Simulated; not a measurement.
# InCsCl6Na, r2SCAN: a self-consistent calculation at fixed positions

Program: an electronic-structure code (development build), plane waves with its own PAW datasets. The cell is a crystal's, with a point defect. It was generated, and needn't be a real material.

## Input

Lengths are in Å, energies in eV and positions fractional. Keys for the starting density, mixing and convergence are left out.

```yaml
crystal:
  lattice:
    - [-0.001796, 5.264997, 5.283949]
    - [5.239314, 0.015991, 5.266162]
    - [5.252421, 5.260317, 0.002884]
  atoms:
    - { symbol: In, position: [0.497355, 0.503773, 0.516638] }
    - { symbol: Cs, position: [0.801166, 0.77773, 0.729978] }
    - { symbol: Cl, position: [0.746846, 0.253626, 0.26457] }
    - { symbol: Cl, position: [0.222183, 0.741498, 0.299837] }
    - { symbol: Cl, position: [0.261696, 0.742033, 0.715029] }
    - { symbol: Cl, position: [0.724197, 0.241512, 0.751427] }
    - { symbol: Cl, position: [0.258301, 0.279258, 0.724001] }
    - { symbol: Cl, position: [0.709579, 0.731643, 0.283266] }
    - { symbol: Na, position: [0.008031, 0.985364, 0.995462] }
kpoints:
  mp_grid: { grid: [3, 3, 3], shift: [0.0, 0.0, 0.0] }
magnetization:
  spin_polarized: false
scf:
  occupations: { method: tetrahedron }
  lower_state_search: "off"
hamiltonian:
  pseudopotentials: { kind: paw }
  xc: r2scan
basis:
  ecutwfc: 500
```

## Result

- Free energy: -19300.2207 eV per cell, -2144.4690 eV per atom (its zero depends on the PAW datasets)
- Valence electrons: 73
- k-points at the start of the run: 14
- Spin: not polarised

Electrons near each atom are the smooth valence density's integral over a sphere (radii in Å: In 1.40, Cs 1.40, Cl 1.28, Na 1.40). The spheres may overlap, only waves up to 11 Å⁻¹ are summed, and the values aren't ionic charges.

| Atom | Electrons |
|---|---|
| In 1 | 11.57 |
| Cs 2 | 6.70 |
| Cl 3 | 6.14 |
| Cl 4 | 6.17 |
| Cl 5 | 6.30 |
| Cl 6 | 6.23 |
| Cl 7 | 6.19 |
| Cl 8 | 6.25 |
| Na 9 | 8.21 |

Long-wave Fourier components of the smooth valence density, as its integral over the cell times exp(-iG·r), in electrons:

| h k l | d, Å | Re | Im |
|---|---|---|---|
| 1 0 0 | 6.081 | -3.09 | 5.44 |
| 1 1 1 | 6.078 | -10.1 | -4.55 |
| 0 0 1 | 6.074 | -9.50 | 8.04 |
| 0 1 0 | 6.054 | -3.97 | 7.43 |
| 1 1 0 | 5.274 | 24.4 | 4.74 |
| 1 0 1 | 5.255 | 23.4 | 1.30 |
| 0 1 1 | 5.247 | 23.2 | -2.82 |
| 2 1 1 | 3.730 | 10.8 | -6.53 |
| 1 0 -1 | 3.725 | 10.8 | 1.27 |
| 1 1 2 | 3.717 | 11.6 | -2.20 |
| 0 1 -1 | 3.715 | 11.6 | -2.35 |
| 1 2 1 | 3.714 | 10.6 | -1.92 |
| 1 -1 0 | 3.709 | 10.9 | -0.74 |
| 2 1 0 | 3.183 | -0.48 | -1.86 |

This state isn't known to be the ground state.
